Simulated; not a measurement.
# Ga2Te4K2, r2SCAN with spin-orbit coupling: a self-consistent calculation at fixed positions

Program: an electronic-structure code (development build), plane waves with its own PAW datasets. The cell is a known structure type with other elements put in, then strained and with its atoms displaced. It was generated, and needn't be a real material.

## Input

Lengths are in Å, energies in eV and positions fractional. Keys for the starting density, mixing and convergence are left out.

```yaml
crystal:
  lattice:
    - [-4.287554, 4.071383, 3.736667]
    - [4.183602, -4.226645, 3.795823]
    - [4.358878, 4.297969, -3.91567]
  atoms:
    - { symbol: Ga, position: [0.766799, 0.259474, 0.514411] }
    - { symbol: Ga, position: [0.246097, 0.764892, 0.492401] }
    - { symbol: Te, position: [0.686671, 0.19118, 0.840636] }
    - { symbol: Te, position: [0.164696, 0.312954, 0.473666] }
    - { symbol: Te, position: [0.378489, 0.859429, 0.16046] }
    - { symbol: Te, position: [0.835156, 0.691792, 0.50292] }
    - { symbol: K, position: [0.202753, 0.24061, 0.98518] }
    - { symbol: K, position: [0.755004, 0.732136, 0.962986] }
kpoints:
  mp_grid: { grid: [4, 3, 3], shift: [0.5, 0.5, 0.0] }
magnetization:
  noncollinear: true
  spin_orbit: true
scf:
  occupations: { method: fermi_dirac }
hamiltonian:
  pseudopotentials: { kind: paw_fr }
  xc: r2scan
basis:
  ecutwfc: 500
```

## Result

- Free energy: -38599.0762 eV per cell, -4824.8845 eV per atom (its zero depends on the PAW datasets)
- Energy extrapolated to zero smearing: -38599.0727 eV per cell
- Valence electrons: 108
- k-points at the start of the run: 18
- Spin: spinor wavefunctions, with every site's spin moment under 0.01 μB

Electrons near each atom are the smooth valence density's integral over a sphere (radii in Å: Ga 1.40, Te 1.40, K 1.40). The spheres may overlap, only waves up to 11 Å⁻¹ are summed, and the values aren't ionic charges.

| Atom | Electrons |
|---|---|
| Ga 1 | 11.83 |
| Ga 2 | 11.69 |
| Te 3 | 14.13 |
| Te 4 | 14.08 |
| Te 5 | 14.11 |
| Te 6 | 14.09 |
| K 7 | 7.83 |
| K 8 | 7.83 |

Long-wave Fourier components of the smooth valence density, as the integral over the cell of the density times exp(-iG·r), in electrons:

| h k l | d, Å | Re | Im |
|---|---|---|---|
| 0 0 1 | 6.023 | -21.0 | 0.82 |
| 1 -1 0 | 5.928 | -19.1 | 1.37 |
| 1 0 -1 | 5.724 | 2.26 | -1.40 |
| 0 1 -1 | 5.713 | -1.30 | 0.93 |
| 0 1 0 | 5.571 | 3.41 | -2.08 |
| 1 0 0 | 5.482 | 2.61 | 3.35 |
| 1 -1 -1 | 4.270 | 2.71 | 1.28 |
| 1 -1 1 | 4.181 | 9.19 | 2.36 |
| 1 1 -1 | 3.763 | 11.7 | -8.62 |
| 1 0 -2 | 3.473 | 29.6 | -5.83 |
| 0 1 -2 | 3.447 | -27.6 | 4.57 |
| 2 -1 -1 | 3.384 | -20.8 | 2.94 |
| 1 -2 1 | 3.377 | 32.6 | 3.39 |
| 1 -2 0 | 3.369 | -33.2 | -1.76 |

This state isn't known to be the ground state.
